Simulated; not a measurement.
# F12Na2Mn2Cs4, a composed functional: a self-consistent calculation at fixed positions

Program: an electronic-structure code (development build), plane waves with its own PAW datasets. The cell is strained, with displaced atoms. It was generated, and needn't be a real material.

## Input

Lengths are in Å, energies in eV and positions fractional. Keys for the starting density, mixing and convergence are left out.

```yaml
crystal:
  lattice:
    - [-4.500541, -0.010819, 4.45815]
    - [4.373095, 0.018558, 4.330705]
    - [0.029377, 8.756274, 0.007739]
  atoms:
    - { symbol: F, position: [0.287198, 0.714918, 0.497074] }
    - { symbol: F, position: [0.789362, 0.210066, 0.005479] }
    - { symbol: F, position: [0.006315, 0.005844, 0.206382] }
    - { symbol: F, position: [0.511422, 0.492795, 0.714162] }
    - { symbol: F, position: [0.211021, 0.777313, 0.001327] }
    - { symbol: F, position: [0.694464, 0.279965, 0.50005] }
    - { symbol: F, position: [0.98644, 0.989777, 0.773712] }
    - { symbol: F, position: [0.481383, 0.490913, 0.29086] }
    - { symbol: F, position: [0.203723, 0.229472, 0.001709] }
    - { symbol: F, position: [0.710169, 0.723893, 0.496465] }
    - { symbol: F, position: [0.29238, 0.295156, 0.495698] }
    - { symbol: F, position: [0.784317, 0.784905, 0.995367] }
    - { symbol: Na, position: [0.996727, 0.005828, 0.50788] }
    - { symbol: Na, position: [0.489534, 0.488153, 0.987131] }
    - { symbol: Mn, position: [0.011729, 0.005839, 0.006641], spin: 4.5 }
    - { symbol: Mn, position: [0.492513, 0.488833, 0.498723], spin: 4.5 }
    - { symbol: Cs, position: [0.995318, 0.516828, 0.241773] }
    - { symbol: Cs, position: [0.498576, 0.001509, 0.753323] }
    - { symbol: Cs, position: [0.995604, 0.495371, 0.738967] }
    - { symbol: Cs, position: [0.510993, 0.010999, 0.254186] }
kpoints:
  mp_grid: { grid: [3, 3, 2], shift: [0.0, 0.0, 0.5] }
magnetization:
  spin_polarized: true
scf:
  occupations: { method: fermi_dirac, width: 0.0193 }
hamiltonian:
  pseudopotentials: { kind: paw }
  xc: { exchange: { slater: 0.19, pbe: 0.81 }, correlation: pbe }
basis:
  ecutwfc: 420
```

## Result

- Free energy: -42899.8856 eV per cell, -2144.9943 eV per atom (its zero depends on the PAW datasets)
- Energy extrapolated to zero smearing: -42899.8763 eV per cell
- Valence electrons: 168
- k-points at the start of the run: 9
- Spin: collinear
- Total spin moment of the cell: about 8.0 μB

Electrons near each atom are the smooth valence density's integral over a sphere (radii in Å: F 0.96, Na 1.40, Mn 1.40, Cs 1.40). The spheres may overlap, only waves up to 11 Å⁻¹ are summed, and the values aren't ionic charges. The spin moments are the program's own, from other spheres that don't overlap.

| Atom | Electrons | Spin moment, μB |
|---|---|---|
| F 1 | 6.71 | 0.04 |
| F 2 | 6.72 | 0.04 |
| F 3 | 6.76 | 0.06 |
| F 4 | 6.72 | 0.04 |
| F 5 | 6.71 | 0.05 |
| F 6 | 6.74 | 0.06 |
| F 7 | 6.69 | 0.02 |
| F 8 | 6.73 | 0.05 |
| F 9 | 6.74 | 0.06 |
| F 10 | 6.69 | 0.02 |
| F 11 | 6.77 | 0.06 |
| F 12 | 6.70 | 0.04 |
| Na 13 | 8.21 | 0.01 |
| Na 14 | 8.20 | 0.01 |
| Mn 15 | 15.75 | 3.07 |
| Mn 16 | 16.15 | 2.92 |
| Cs 17 | 6.71 | 0.00 |
| Cs 18 | 6.70 | 0.00 |
| Cs 19 | 6.70 | 0.00 |
| Cs 20 | 6.71 | 0.00 |

Long-wave Fourier components of the smooth valence density, as its integral over the cell times exp(-iG·r), in electrons:

| h k l | d, Å | Re | Im |
|---|---|---|---|
| 0 0 1 | 8.756 | -0.55 | 0.05 |
| 1 0 0 | 6.335 | -0.59 | -1.18 |
| 0 1 0 | 6.154 | -0.47 | -2.57 |
| 1 0 -1 | 5.141 | 31.0 | -0.11 |
| 1 0 1 | 5.124 | 27.4 | -1.10 |
| 0 1 1 | 5.049 | 25.7 | -0.27 |
| 0 1 -1 | 5.021 | 26.8 | 0.61 |
| 1 -1 0 | 4.435 | 46.4 | 0.31 |
| 1 1 0 | 4.393 | 45.9 | 5.50 |
| 0 0 2 | 4.378 | 46.3 | -1.66 |
| 1 -1 -1 | 3.967 | -0.97 | -0.03 |
| 1 -1 1 | 3.946 | 0.01 | 1.42 |
| 1 1 1 | 3.930 | 0.28 | -2.36 |
| 1 1 -1 | 3.924 | -1.48 | -3.21 |

This state isn't known to be the ground state.
